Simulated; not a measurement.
# N2SbTh2, BLYP: a self-consistent calculation at fixed positions

Program: an electronic-structure code (development build), plane waves with its own PAW datasets. The cell matches entry 2106251 of the Crystallography Open Database, at 0.992 times its volume per atom.

## Input

Lengths are in Å, energies in eV and positions fractional. Keys for the starting density, mixing and convergence are left out.

```yaml
crystal:
  lattice:
    - [0.0, 4.038212, 0.0]
    - [4.038212, 0.0, 0.0]
    - [2.019106, 2.019106, -6.766922]
  atoms:
    - { symbol: "N", position: [0.25, 0.75, 0.5] }
    - { symbol: "N", position: [0.75, 0.25, 0.5] }
    - { symbol: Sb, position: [0.0, 0.0, 0.0] }
    - { symbol: Th, position: [0.344, 0.344, 0.312] }
    - { symbol: Th, position: [0.656, 0.656, 0.688] }
kpoints:
  mp_grid: { grid: [5, 5, 3], shift: [0.5, 0.5, 0.5] }
magnetization:
  spin_polarized: false
scf:
  occupations: { method: fermi_dirac }
  lower_state_search: "off"
hamiltonian:
  pseudopotentials: { kind: paw }
  xc: blyp
basis:
  ecutwfc: 420
```

## Result

- Free energy: -33810.4444 eV per cell, -6762.0889 eV per atom (its zero depends on the PAW datasets)
- Energy extrapolated to zero smearing: -33810.3821 eV per cell
- Valence electrons: 49
- k-points at the start of the run: 24
- Spin: not polarised

Electrons near each atom are the smooth valence density's integral over a sphere (radii in Å: N 1.02, Sb 1.40, Th 1.40). The spheres may overlap, only waves up to 11 Å⁻¹ are summed, and the values aren't ionic charges.

| Atom | Electrons |
|---|---|
| N 1 | 4.96 |
| N 2 | 4.96 |
| Sb 3 | 13.20 |
| Th 4 | 8.65 |
| Th 5 | 8.65 |

Long-wave Fourier components of the smooth valence density, as its integral over the cell times exp(-iG·r), in electrons:

| h k l | d, Å | Re | Im |
|---|---|---|---|
| 0 0 1 | 6.767 | -3.36 | 0.00 |
| 0 1 0 | 3.870 | 4.30 | 0.00 |
| 0 1 1 | 3.870 | 4.30 | 0.00 |
| 1 0 0 | 3.870 | 4.30 | 0.00 |
| 1 0 1 | 3.870 | 4.30 | 0.00 |
| 0 0 2 | 3.384 | 10.7 | 0.00 |
| 0 1 2 | 3.009 | 16.6 | 0.00 |
| 0 1 -1 | 3.009 | 16.6 | 0.00 |
| 1 0 2 | 3.009 | 16.6 | 0.00 |
| 1 0 -1 | 3.009 | 16.6 | 0.00 |
| 1 1 1 | 2.855 | 8.71 | 0.00 |
| 1 -1 0 | 2.855 | 8.71 | 0.00 |
| 1 1 0 | 2.631 | 12.0 | 0.00 |
| 1 1 2 | 2.631 | 12.0 | 0.00 |

This state isn't known to be the ground state.
